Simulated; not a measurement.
# Ag2Cd4Ga2S8, PBE: a self-consistent calculation at fixed positions

Program: an electronic-structure code (development build), plane waves with its own PAW datasets. The cell is strained, with displaced atoms. It was generated, and needn't be a real material.

## Input

Lengths are in Å, energies in eV and positions fractional. Keys for the starting density, mixing and convergence are left out.

```yaml
crystal:
  lattice:
    - [8.306422, -0.046413, 0.005111]
    - [-0.03957, 6.965645, 0.039697]
    - [0.004145, 0.037764, 6.581603]
  atoms:
    - { symbol: Ag, position: [0.988563, 0.347388, 0.480183] }
    - { symbol: Ag, position: [0.50613, 0.700712, 0.996105] }
    - { symbol: Cd, position: [0.2534, 0.818531, 0.508392] }
    - { symbol: Cd, position: [0.261037, 0.180734, 0.048001] }
    - { symbol: Cd, position: [0.768292, 0.837634, 0.541687] }
    - { symbol: Cd, position: [0.754881, 0.165661, 0.992173] }
    - { symbol: Ga, position: [0.497152, 0.355441, 0.489947] }
    - { symbol: Ga, position: [0.988331, 0.66608, 0.98688] }
    - { symbol: S, position: [0.280851, 0.171466, 0.375305] }
    - { symbol: S, position: [0.241915, 0.792726, 0.855787] }
    - { symbol: S, position: [0.775803, 0.175088, 0.403588] }
    - { symbol: S, position: [0.771557, 0.816318, 0.916311] }
    - { symbol: S, position: [0.985156, 0.698034, 0.347131] }
    - { symbol: S, position: [0.516974, 0.347949, 0.865013] }
    - { symbol: S, position: [0.525857, 0.634264, 0.362921] }
    - { symbol: S, position: [0.997848, 0.366665, 0.880303] }
kpoints:
  mp_grid: { grid: [2, 3, 3], shift: [0.5, 0.5, 0.0] }
magnetization:
  spin_polarized: false
scf:
  occupations: { method: fermi_dirac }
  lower_state_search: "off"
hamiltonian:
  pseudopotentials: { kind: paw }
  xc: pbe
basis:
  ecutwfc: 420
```

## Result

- Free energy: -62987.8766 eV per cell, -3936.7423 eV per atom (its zero depends on the PAW datasets)
- Energy extrapolated to zero smearing: -62987.8765 eV per cell
- Valence electrons: 192
- k-points at the start of the run: 9
- Spin: not polarised

Electrons near each atom are the smooth valence density's integral over a sphere (radii in Å: Ag 1.40, Cd 1.40, Ga 1.40, S 1.32). The spheres may overlap, only waves up to 11 Å⁻¹ are summed, and the values aren't ionic charges.

| Atom | Electrons |
|---|---|
| Ag 1 | 18.18 |
| Ag 2 | 18.15 |
| Cd 3 | 18.79 |
| Cd 4 | 18.83 |
| Cd 5 | 18.81 |
| Cd 6 | 18.73 |
| Ga 7 | 12.14 |
| Ga 8 | 12.36 |
| S 9 | 5.53 |
| S 10 | 5.41 |
| S 11 | 5.45 |
| S 12 | 5.57 |
| S 13 | 5.39 |
| S 14 | 5.30 |
| S 15 | 5.45 |
| S 16 | 5.38 |

Long-wave Fourier components of the smooth valence density, as the integral over the cell of the density times exp(-iG·r), in electrons:

| h k l | d, Å | Re | Im |
|---|---|---|---|
| 1 0 0 | 8.306 | 1.91 | 4.63 |
| 0 1 0 | 6.965 | 2.20 | 4.27 |
| 0 0 1 | 6.581 | 0.48 | -1.02 |
| 1 -1 0 | 5.367 | -0.89 | 8.11 |
| 1 1 0 | 5.308 | -1.39 | -4.76 |
| 1 0 1 | 5.162 | -19.2 | 2.18 |
| 1 0 -1 | 5.155 | -3.07 | 1.96 |
| 0 1 1 | 4.811 | -7.88 | -8.44 |
| 0 1 -1 | 4.756 | 14.2 | -9.59 |
| 1 -1 -1 | 4.176 | 6.71 | 7.41 |
| 2 0 0 | 4.153 | -12.0 | 12.5 |
| 1 1 1 | 4.151 | -10.3 | 3.79 |
| 1 -1 1 | 4.143 | -0.05 | -1.93 |
| 1 1 -1 | 4.112 | 1.58 | -5.37 |

This state isn't known to be the ground state.
